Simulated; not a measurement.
# P2K4Be, a composed functional: a self-consistent calculation at fixed positions

Program: an electronic-structure code (development build), plane waves with its own PAW datasets. The cell matches entry 8104383 of the Crystallography Open Database, at 0.982 times its volume per atom.

## Input

Lengths are in Å, energies in eV and positions fractional. Keys for the starting density, mixing and convergence are left out.

```yaml
crystal:
  lattice:
    - [5.55376, 0.0, 0.0]
    - [-2.77688, 4.809698, 0.0]
    - [0.0, -3.206462, 8.325999]
  atoms:
    - { symbol: P, position: [0.07885, 0.1577, 0.23655] }
    - { symbol: P, position: [0.92115, 0.8423, 0.76345] }
    - { symbol: K, position: [0.37662, 0.75324, 0.12986] }
    - { symbol: K, position: [0.62338, 0.24676, 0.87014] }
    - { symbol: K, position: [0.20862, 0.41724, 0.62586] }
    - { symbol: K, position: [0.79138, 0.58276, 0.37414] }
    - { symbol: Be, position: [0.0, 0.0, 0.0] }
kpoints:
  mp_grid: { grid: [2, 3, 1], shift: [0, 0, 0] }
magnetization:
  spin_polarized: false
scf:
  occupations: { method: fermi_dirac }
hamiltonian:
  pseudopotentials: { kind: paw }
  xc:
    exchange: pbe
    correlation: pbe
    exx: { coeff: 0.18, omega: 0.325 }
basis:
  ecutwfc: 420
```

## Result

The hybrid ran on the mesh above. Its free energy and density were then corrected to a 4×4×2 mesh, by adding the change that a PBE run showed between the two meshes.

- Free energy: -7761.2625 eV per cell, -1108.7518 eV per atom (its zero depends on the PAW datasets)
- Valence electrons: 48
- k-points at the start of the run: 4
- Spin: not polarised

Electrons near each atom are the smooth valence density's integral over a sphere (radii in Å: P 1.39, K 1.40, Be 1.31). The spheres may overlap, only waves up to 11 Å⁻¹ are summed, and the values aren't ionic charges.

| Atom | Electrons |
|---|---|
| P 1 | 4.48 |
| P 2 | 4.48 |
| K 3 | 7.85 |
| K 4 | 7.85 |
| K 5 | 7.84 |
| K 6 | 7.84 |
| Be 7 | 2.23 |

Long-wave Fourier components of the smooth valence density, as its integral over the cell times exp(-iG·r), in electrons:

| h k l | d, Å | Re | Im |
|---|---|---|---|
| 0 0 1 | 8.326 | 2.22 | 0.00 |
| 1 0 0 | 4.723 | 1.47 | 0.00 |
| 1 -1 0 | 4.723 | 1.47 | 0.00 |
| 0 1 -1 | 4.723 | 1.46 | 0.00 |
| 1 0 -1 | 4.488 | -6.30 | 0.00 |
| 1 -1 1 | 4.488 | -6.30 | 0.00 |
| 0 1 0 | 4.488 | -6.30 | 0.00 |
| 0 0 2 | 4.163 | -6.43 | 0.00 |
| 1 0 1 | 3.810 | -7.38 | 0.00 |
| 1 -1 -1 | 3.810 | -7.38 | 0.00 |
| 0 1 -2 | 3.810 | -7.38 | 0.00 |
| 1 0 -2 | 3.465 | 16.3 | 0.00 |
| 1 -1 2 | 3.465 | 16.3 | 0.00 |
| 0 1 1 | 3.465 | 16.3 | 0.00 |

This state isn't known to be the ground state.
